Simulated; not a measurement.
# Cs2F6Fe2, r2SCAN +U: a self-consistent calculation at fixed positions

Program: an electronic-structure code (development build), plane waves with its own PAW datasets. The cell is a known structure type with other elements put in, then strained and with its atoms displaced. It was generated, and needn't be a real material.

## Input

Lengths are in Å, energies in eV and positions fractional. Keys for the starting density, mixing and convergence are left out.

```yaml
crystal:
  lattice:
    - [3.130675, 5.445542, 0.069145]
    - [-3.33108, 5.561246, 0.068128]
    - [0.000848, 0.066064, 5.228239]
  atoms:
    - { symbol: Cs, position: [0.325648, 0.323375, 0.746577] }
    - { symbol: Cs, position: [0.669258, 0.656418, 0.248137] }
    - { symbol: F, position: [0.167353, 0.164788, 0.276642] }
    - { symbol: F, position: [0.84962, 0.331105, 0.765608] }
    - { symbol: F, position: [0.682851, 0.157457, 0.255499] }
    - { symbol: F, position: [0.859916, 0.838608, 0.752971] }
    - { symbol: F, position: [0.145488, 0.693342, 0.275096] }
    - { symbol: F, position: [0.278492, 0.838215, 0.774983] }
    - { symbol: Fe, position: [0.993641, 0.018229, 0.043366] }
    - { symbol: Fe, position: [0.00248, 0.005609, 0.465532] }
kpoints:
  mp_grid: { grid: [4, 3, 4], shift: [0.5, 0.5, 0.5] }
magnetization:
  spin_polarized: false
scf:
  occupations: { method: fermi_dirac }
  lower_state_search: "off"
hamiltonian:
  pseudopotentials: { kind: paw }
  xc: r2scan
  hubbard:
    projectors: all-electron-ortho-atomic
    sites: [{ species: Fe, l: d, u_eff: 6.2 }]
basis:
  ecutwfc: 500
```

## Result

- Free energy: -25202.4496 eV per cell, -2520.2450 eV per atom (its zero depends on the PAW datasets)
- Energy extrapolated to zero smearing: -25202.4496 eV per cell
- Valence electrons: 92
- k-points at the start of the run: 24
- Spin: not polarised

Electrons near each atom are the smooth valence density's integral over a sphere (radii in Å: Cs 1.40, F 0.96, Fe 1.40). The spheres may overlap, only waves up to 11 Å⁻¹ are summed, and the values aren't ionic charges.

| Atom | Electrons |
|---|---|
| Cs 1 | 6.69 |
| Cs 2 | 6.68 |
| F 3 | 6.71 |
| F 4 | 6.68 |
| F 5 | 6.72 |
| F 6 | 6.68 |
| F 7 | 6.70 |
| F 8 | 6.70 |
| Fe 9 | 15.28 |
| Fe 10 | 15.38 |

Eigenvalues of the Hubbard occupation matrices (for one spin):

- Fe 9 3d: 0.07 0.10 0.99 1.00 1.00
- Fe 10 3d: 0.08 0.09 0.99 1.00 1.00

Long-wave Fourier components of the smooth valence density, as its integral over the cell times exp(-iG·r), in electrons:

| h k l | d, Å | Re | Im |
|---|---|---|---|
| 0 1 0 | 5.659 | 30.2 | -2.00 |
| 1 1 0 | 5.499 | 30.8 | -0.98 |
| 1 0 0 | 5.484 | 33.7 | -0.72 |
| 0 0 1 | 5.227 | -0.79 | -6.49 |
| 0 1 1 | 3.863 | -2.69 | -6.81 |
| 1 1 1 | 3.837 | 1.55 | -6.73 |
| 0 1 -1 | 3.817 | 2.24 | 6.21 |
| 1 0 1 | 3.809 | -1.22 | -1.90 |
| 1 0 -1 | 3.759 | -0.52 | 5.63 |
| 1 1 -1 | 3.742 | -0.39 | 3.49 |
| 1 2 0 | 3.239 | 18.6 | 2.26 |
| 1 -1 0 | 3.229 | 19.4 | -1.40 |
| 2 1 0 | 3.140 | 19.7 | -1.71 |
| 0 2 0 | 2.830 | 2.70 | -2.53 |

This state isn't known to be the ground state.
